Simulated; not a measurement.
# Ir2Lu4Al15, a composed functional: a self-consistent calculation at fixed positions

Program: an electronic-structure code (development build), plane waves with its own PAW datasets. The cell is a crystal's, with a point defect. It was generated, and needn't be a real material.

## Input

Lengths are in Å, energies in eV and positions fractional. Keys for the starting density, mixing and convergence are left out.

```yaml
crystal:
  lattice:
    - [8.16189, -0.023808, -0.016776]
    - [-0.011904, 4.029414, 0.008256]
    - [-0.021945, 0.0216, 10.589244]
  atoms:
    - { symbol: Ir, position: [0.995661, 0.015278, 0.497676] }
    - { symbol: Ir, position: [0.50368, 0.010084, 0.498731] }
    - { symbol: Lu, position: [0.99664, 0.0131, 0.792179] }
    - { symbol: Lu, position: [0.491355, 0.990822, 0.798779] }
    - { symbol: Lu, position: [0.998237, 0.98987, 0.193518] }
    - { symbol: Lu, position: [0.498671, 0.012803, 0.191215] }
    - { symbol: Al, position: [0.2452, 0.98056, 0.001502] }
    - { symbol: Al, position: [0.748146, 0.014209, 0.011974] }
    - { symbol: Al, position: [0.001744, 0.466958, 0.993358] }
    - { symbol: Al, position: [0.498422, 0.493171, 0.999859] }
    - { symbol: Al, position: [0.997134, 0.505573, 0.613438] }
    - { symbol: Al, position: [0.514368, 0.533938, 0.634896] }
    - { symbol: Al, position: [0.249537, 0.98955, 0.612227] }
    - { symbol: Al, position: [0.761216, 0.009759, 0.614163] }
    - { symbol: Al, position: [0.996721, 0.475055, 0.383046] }
    - { symbol: Al, position: [0.511303, 0.503324, 0.379601] }
    - { symbol: Al, position: [0.254033, 0.976425, 0.389695] }
    - { symbol: Al, position: [0.756518, 0.991163, 0.377923] }
    - { symbol: Al, position: [0.753381, 0.492858, 0.80953] }
    - { symbol: Al, position: [0.243176, 0.49641, 0.207487] }
    - { symbol: Al, position: [0.748144, 0.501998, 0.193509] }
kpoints:
  mp_grid: { grid: [3, 5, 2], shift: [0.0, 0.0, 0.0] }
magnetization:
  spin_polarized: false
scf:
  occupations: { method: fermi_dirac }
  lower_state_search: "off"
hamiltonian:
  pseudopotentials: { kind: paw }
  xc: { exchange: { slater: 0.56, rpbe: 0.44 }, correlation: lda }
basis:
  ecutwfc: 420
```

## Result

- Free energy: -90184.1813 eV per cell, -4294.4848 eV per atom (its zero depends on the PAW datasets)
- Energy extrapolated to zero smearing: -90184.0665 eV per cell
- Valence electrons: 179
- k-points at the start of the run: 16
- Spin: not polarised

Electrons near each atom are the smooth valence density's integral over a sphere (radii in Å: Ir 1.40, Lu 1.40, Al 1.40). The spheres may overlap, only waves up to 11 Å⁻¹ are summed, and the values aren't ionic charges.

| Atom | Electrons |
|---|---|
| Ir 1 | 16.94 |
| Ir 2 | 16.71 |
| Lu 3 | 23.22 |
| Lu 4 | 23.20 |
| Lu 5 | 23.31 |
| Lu 6 | 23.30 |
| Al 7 | 2.15 |
| Al 8 | 2.26 |
| Al 9 | 2.19 |
| Al 10 | 2.19 |
| Al 11 | 2.80 |
| Al 12 | 2.61 |
| Al 13 | 2.66 |
| Al 14 | 2.84 |
| Al 15 | 2.89 |
| Al 16 | 2.69 |
| Al 17 | 2.76 |
| Al 18 | 2.77 |
| Al 19 | 2.30 |
| Al 20 | 2.29 |
| Al 21 | 2.35 |

Long-wave Fourier components of the smooth valence density, as its integral over the cell times exp(-iG·r), in electrons:

| h k l | d, Å | Re | Im |
|---|---|---|---|
| 0 0 1 | 10.589 | -4.26 | -1.82 |
| 1 0 0 | 8.162 | 0.43 | 2.93 |
| 1 0 -1 | 6.477 | -0.46 | -0.32 |
| 1 0 1 | 6.452 | -2.55 | -0.20 |
| 0 0 2 | 5.295 | -36.6 | -5.70 |
| 1 0 -2 | 4.450 | -0.83 | 0.70 |
| 1 0 2 | 4.434 | -1.05 | -0.81 |
| 2 0 0 | 4.081 | 102 | 3.76 |
| 0 1 0 | 4.029 | 101 | -2.83 |
| 2 0 -1 | 3.813 | 1.57 | -0.90 |
| 2 0 1 | 3.803 | -2.86 | 2.55 |
| 0 1 1 | 3.771 | -0.82 | 2.67 |
| 0 1 -1 | 3.761 | -0.83 | -0.22 |
| 1 -1 0 | 3.622 | -0.50 | -0.23 |

This state isn't known to be the ground state.
